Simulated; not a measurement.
# Sb2Fe2Se6, LDA: a self-consistent calculation at fixed positions

Program: an electronic-structure code (development build), plane waves with its own PAW datasets. The cell is a known structure type with other elements put in, at an estimated volume. It was generated, and needn't be a real material.

## Input

Lengths are in Å, energies in eV and positions fractional. Keys for the starting density, mixing and convergence are left out.

```yaml
crystal:
  lattice:
    - [6.567131, 0.0, 0.0]
    - [-3.283565, 5.687303, 0.0]
    - [-3.283565, 1.895768, 6.918286]
  atoms:
    - { symbol: Sb, position: [0.5569, 0.4431, 0.6707] }
    - { symbol: Fe, position: [0.8313, 0.1687, 0.4939] }
    - { symbol: Fe, position: [0.1658, 0.8342, 0.4974] }
    - { symbol: Se, position: [0.5697, 0.0582, 0.7438] }
    - { symbol: Se, position: [0.9418, 0.7677, 0.7438] }
    - { symbol: Se, position: [0.2323, 0.4303, 0.7438] }
    - { symbol: Sb, position: [0.4437, 0.5563, 0.3311] }
    - { symbol: Se, position: [0.4115, 0.917, 0.24] }
    - { symbol: Se, position: [0.083, 0.2545, 0.24] }
    - { symbol: Se, position: [0.7455, 0.5885, 0.24] }
kpoints:
  mp_grid: { grid: [4, 4, 3], shift: [0.0, 0.0, 0.5] }
magnetization:
  spin_polarized: false
scf:
  occupations: { method: fermi_dirac, width: 0.011 }
  lower_state_search: "off"
hamiltonian:
  pseudopotentials: { kind: paw }
  xc: lda
basis:
  ecutwfc: 420
```

## Result

- Free energy: -53803.9331 eV per cell, -5380.3933 eV per atom (its zero depends on the PAW datasets)
- Energy extrapolated to zero smearing: -53803.9306 eV per cell
- Valence electrons: 158
- k-points at the start of the run: 26
- Spin: not polarised

Electrons near each atom are the smooth valence density's integral over a sphere (radii in Å: Sb 1.40, Fe 1.40, Se 1.40). The spheres may overlap, only waves up to 11 Å⁻¹ are summed, and the values aren't ionic charges.

| Atom | Electrons |
|---|---|
| Sb 1 | 13.68 |
| Fe 2 | 15.07 |
| Fe 3 | 15.18 |
| Se 4 | 14.98 |
| Se 5 | 14.98 |
| Se 6 | 14.98 |
| Sb 7 | 13.93 |
| Se 8 | 15.11 |
| Se 9 | 15.11 |
| Se 10 | 15.11 |

Long-wave Fourier components of the smooth valence density, as its integral over the cell times exp(-iG·r), in electrons:

| h k l | d, Å | Re | Im |
|---|---|---|---|
| 0 0 1 | 6.918 | -41.4 | -0.74 |
| 1 0 0 | 5.485 | -7.10 | -3.18 |
| 1 -1 -1 | 5.485 | -7.10 | 3.18 |
| 0 1 0 | 5.485 | -7.10 | 3.18 |
| 0 1 1 | 4.987 | 1.30 | 1.64 |
| 1 -1 0 | 4.987 | 1.30 | 1.64 |
| 1 0 -1 | 4.987 | 1.30 | -1.64 |
| 1 0 1 | 3.833 | -7.08 | 1.49 |
| 0 1 -1 | 3.833 | -7.08 | -1.49 |
| 1 -1 -2 | 3.833 | -7.08 | -1.49 |
| 0 0 2 | 3.459 | -56.1 | -5.78 |
| 0 1 2 | 3.353 | 15.1 | -2.33 |
| 1 0 -2 | 3.353 | 15.1 | 2.33 |
| 1 -1 1 | 3.353 | 15.1 | -2.33 |

This state isn't known to be the ground state.
